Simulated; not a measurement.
# O6BiAg2, a composed functional: a self-consistent calculation at fixed positions

Program: an electronic-structure code (development build), plane waves with its own PAW datasets. The cell is a crystal's, with a point defect. It was generated, and needn't be a real material.

## Input

Lengths are in Å, energies in eV and positions fractional. Keys for the starting density, mixing and convergence are left out.

```yaml
crystal:
  lattice:
    - [5.53668, 0.02339, -0.100795]
    - [-2.748084, 4.722349, 0.070931]
    - [-0.109504, -3.133443, 5.247328]
  atoms:
    - { symbol: O, position: [0.54194, 0.483883, 0.793229] }
    - { symbol: O, position: [0.307045, 0.838365, 0.789098] }
    - { symbol: O, position: [0.959295, 0.241769, 0.778509] }
    - { symbol: O, position: [0.46611, 0.51674, 0.214393] }
    - { symbol: O, position: [0.700274, 0.164923, 0.232522] }
    - { symbol: O, position: [0.04448, 0.748149, 0.223945] }
    - { symbol: Bi, position: [0.338848, 0.690454, 0.018594] }
    - { symbol: Ag, position: [0.138063, 0.267059, 0.396793] }
    - { symbol: Ag, position: [0.879972, 0.745198, 0.612092] }
kpoints:
  mp_grid: { grid: [4, 5, 4], shift: [0.0, 0.5, 0.0] }
magnetization:
  spin_polarized: false
scf:
  occupations: { method: fermi_dirac }
  lower_state_search: "off"
hamiltonian:
  pseudopotentials: { kind: paw }
  xc: { exchange: { b88: 0.41, slater: 0.59 }, correlation: pbe }
basis:
  ecutwfc: 420
```

## Result

- Free energy: -30467.8499 eV per cell, -3385.3167 eV per atom (its zero depends on the PAW datasets)
- Energy extrapolated to zero smearing: -30467.6394 eV per cell
- Valence electrons: 89
- k-points at the start of the run: 42
- Spin: not polarised

Electrons near each atom are the smooth valence density's integral over a sphere (radii in Å: O 0.95, Bi 1.40, Ag 1.40). The spheres may overlap, only waves up to 11 Å⁻¹ are summed, and the values aren't ionic charges.

| Atom | Electrons |
|---|---|
| O 1 | 5.35 |
| O 2 | 5.50 |
| O 3 | 5.43 |
| O 4 | 5.38 |
| O 5 | 5.42 |
| O 6 | 5.36 |
| Bi 7 | 13.42 |
| Ag 8 | 17.72 |
| Ag 9 | 17.69 |

Long-wave Fourier components of the smooth valence density, as its integral over the cell times exp(-iG·r), in electrons:

| h k l | d, Å | Re | Im |
|---|---|---|---|
| 0 0 1 | 5.258 | -7.34 | -0.80 |
| 1 -1 0 | 4.602 | 11.5 | 8.25 |
| 1 0 0 | 4.554 | 12.0 | -10.0 |
| 0 1 -1 | 4.523 | 11.7 | 9.21 |
| 1 0 -1 | 4.148 | -12.7 | -9.50 |
| 0 1 0 | 4.075 | -10.3 | 9.28 |
| 1 -1 1 | 4.012 | -11.0 | 8.83 |
| 1 -1 -1 | 3.092 | -26.8 | 5.11 |
| 0 1 -2 | 3.017 | -26.8 | 5.89 |
| 1 0 1 | 3.006 | -26.9 | -4.43 |
| 2 -1 0 | 2.767 | 20.8 | -0.70 |
| 1 1 -1 | 2.752 | 18.8 | -2.41 |
| 1 -2 1 | 2.731 | 18.8 | 1.54 |
| 1 0 -2 | 2.669 | -14.0 | -6.30 |

This state isn't known to be the ground state.
